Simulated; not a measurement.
# LaBa2ReF6, r2SCAN: a self-consistent calculation at fixed positions

Program: an electronic-structure code (development build), plane waves with its own PAW datasets. The cell is a known structure type with other elements put in, at an estimated volume. It was generated, and needn't be a real material.

## Input

Lengths are in Å, energies in eV and positions fractional. Keys for the starting density, mixing and convergence are left out.

```yaml
crystal:
  lattice:
    - [0.0, 4.37273168, 4.37273168]
    - [4.37273168, 0.0, 4.37273168]
    - [4.37273168, 4.37273168, 0.0]
  atoms:
    - { symbol: La, position: [0.5, 0.5, 0.5] }
    - { symbol: Ba, position: [0.25, 0.25, 0.25] }
    - { symbol: Ba, position: [0.75, 0.75, 0.75] }
    - { symbol: Re, position: [0.0, 0.0, 0.0] }
    - { symbol: F, position: [0.776, 0.224, 0.224] }
    - { symbol: F, position: [0.224, 0.776, 0.224] }
    - { symbol: F, position: [0.224, 0.776, 0.776] }
    - { symbol: F, position: [0.776, 0.224, 0.776] }
    - { symbol: F, position: [0.224, 0.224, 0.776] }
    - { symbol: F, position: [0.776, 0.776, 0.224] }
kpoints:
  mp_grid: { grid: [4, 4, 4], shift: [0.0, 0.0, 0.0] }
magnetization:
  spin_polarized: false
scf:
  occupations: { method: tetrahedron }
  lower_state_search: "off"
hamiltonian:
  pseudopotentials: { kind: paw }
  xc: r2scan
basis:
  ecutwfc: 500
```

## Result

- Free energy: -33936.4399 eV per cell, -3393.6440 eV per atom (its zero depends on the PAW datasets)
- Valence electrons: 88
- k-points at the start of the run: 8
- Spin: not polarised

Electrons near each atom are the smooth valence density's integral over a sphere (radii in Å: La 1.40, Ba 1.40, Re 1.40, F 0.96). The spheres may overlap, only waves up to 11 Å⁻¹ are summed, and the values aren't ionic charges.

| Atom | Electrons |
|---|---|
| La 1 | 8.40 |
| Ba 2 | 7.40 |
| Ba 3 | 7.40 |
| Re 4 | 14.66 |
| F 5 | 6.80 |
| F 6 | 6.80 |
| F 7 | 6.80 |
| F 8 | 6.80 |
| F 9 | 6.80 |
| F 10 | 6.80 |

Long-wave Fourier components of the smooth valence density, as its integral over the cell times exp(-iG·r), in electrons:

| h k l | d, Å | Re | Im |
|---|---|---|---|
| 0 0 1 | 5.049 | 10.8 | 0.00 |
| 0 1 0 | 5.049 | 10.8 | 0.00 |
| 1 0 0 | 5.049 | 10.8 | 0.00 |
| 1 1 1 | 5.049 | 10.8 | 0.00 |
| 0 1 1 | 4.373 | 19.4 | 0.00 |
| 1 0 1 | 4.373 | 19.4 | 0.00 |
| 1 1 0 | 4.373 | 19.4 | 0.00 |
| 1 2 1 | 3.092 | 10.1 | 0.00 |
| 2 1 1 | 3.092 | 10.1 | 0.00 |
| 0 1 -1 | 3.092 | 10.1 | 0.00 |
| 1 0 -1 | 3.092 | 10.1 | 0.00 |
| 1 1 2 | 3.092 | 10.1 | 0.00 |
| 1 -1 0 | 3.092 | 10.1 | 0.00 |
| 0 1 2 | 2.637 | 2.56 | 0.00 |

This state isn't known to be the ground state.
